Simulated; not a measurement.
# Lu2Bi4O8Br2, r2SCAN: a self-consistent calculation at fixed positions

Program: an electronic-structure code (development build), plane waves with its own PAW datasets. The cell is a slab in vacuum. It was generated, and needn't be a real material.

## Input

Lengths are in Å, energies in eV and positions fractional. Keys for the starting density, mixing and convergence are left out.

```yaml
crystal:
  lattice:
    - [3.818475, 0.0, 0.0]
    - [0.011957, 3.730168, 0.0]
    - [0.0, 0.0, 34.31071404]
  atoms:
    - { symbol: Lu, position: [0.09125, 0.989339, 0.44633861] }
    - { symbol: Lu, position: [0.179681, 0.020625, 0.71196112] }
    - { symbol: Bi, position: [0.648869, 0.485134, 0.37375826] }
    - { symbol: Bi, position: [0.613903, 0.585664, 0.63695881] }
    - { symbol: Bi, position: [0.447571, 0.613279, 0.24773603] }
    - { symbol: Bi, position: [0.582016, 0.52695, 0.5134118] }
    - { symbol: O, position: [0.53516, 0.025209, 0.40823262] }
    - { symbol: O, position: [0.607978, 0.00417, 0.66528594] }
    - { symbol: O, position: [0.097961, 0.495974, 0.40714837] }
    - { symbol: O, position: [0.216557, 0.548618, 0.67034806] }
    - { symbol: O, position: [0.552014, 0.081699, 0.48267991] }
    - { symbol: O, position: [0.705525, 0.012278, 0.75226397] }
    - { symbol: O, position: [0.077589, 0.501842, 0.48921033] }
    - { symbol: O, position: [0.142838, 0.468043, 0.74483488] }
    - { symbol: Br, position: [0.987431, 0.012507, 0.31700435] }
    - { symbol: Br, position: [0.006721, 0.985596, 0.56859002] }
kpoints:
  mp_grid: { grid: [5, 5, 1], shift: [0.0, 0.0, 0.0] }
magnetization:
  spin_polarized: false
scf:
  occupations: { method: methfessel_paxton, width: 0.0843 }
  lower_state_search: "off"
hamiltonian:
  pseudopotentials: { kind: paw }
  xc: r2scan
efield:
  axis: 3
  dipole_correction: true
basis:
  ecutwfc: 500
```

## Result

- Free energy: -89265.8775 eV per cell, -5579.1173 eV per atom (its zero depends on the PAW datasets)
- Energy extrapolated to zero smearing: -89265.8765 eV per cell
- Valence electrons: 172
- k-points at the start of the run: 13
- Spin: not polarised

Electrons near each atom are the smooth valence density's integral over a sphere (radii in Å: Lu 1.40, Bi 1.40, O 0.95, Br 1.40). The spheres may overlap, only waves up to 11 Å⁻¹ are summed, and the values aren't ionic charges.

| Atom | Electrons |
|---|---|
| Lu 1 | 23.07 |
| Lu 2 | 23.06 |
| Bi 3 | 12.85 |
| Bi 4 | 13.38 |
| Bi 5 | 12.57 |
| Bi 6 | 13.10 |
| O 7 | 5.77 |
| O 8 | 5.89 |
| O 9 | 5.78 |
| O 10 | 5.83 |
| O 11 | 5.86 |
| O 12 | 5.30 |
| O 13 | 5.84 |
| O 14 | 5.44 |
| Br 15 | 6.11 |
| Br 16 | 6.15 |

Long-wave Fourier components of the smooth valence density, as its integral over the cell times exp(-iG·r), in electrons:

| h k l | d, Å | Re | Im |
|---|---|---|---|
| 0 0 1 | 34.311 | -101 | 14.3 |
| 0 0 2 | 17.155 | -6.85 | 3.91 |
| 0 0 3 | 11.437 | 18.0 | -41.5 |
| 0 0 4 | 8.578 | 25.9 | 52.6 |
| 0 0 5 | 6.862 | -22.9 | -22.3 |
| 0 0 6 | 5.718 | -9.27 | -8.90 |
| 0 0 7 | 4.902 | 5.68 | 6.74 |
| 0 0 8 | 4.289 | 15.3 | 7.69 |
| 1 0 0 | 3.818 | -0.10 | -15.6 |
| 0 0 9 | 3.812 | -7.19 | -2.17 |
| 1 0 1 | 3.795 | 7.47 | 10.5 |
| 1 0 -1 | 3.795 | -14.1 | -4.58 |
| 0 1 0 | 3.730 | 11.5 | 7.26 |
| 1 0 2 | 3.727 | 3.61 | 22.8 |

This state isn't known to be the ground state.
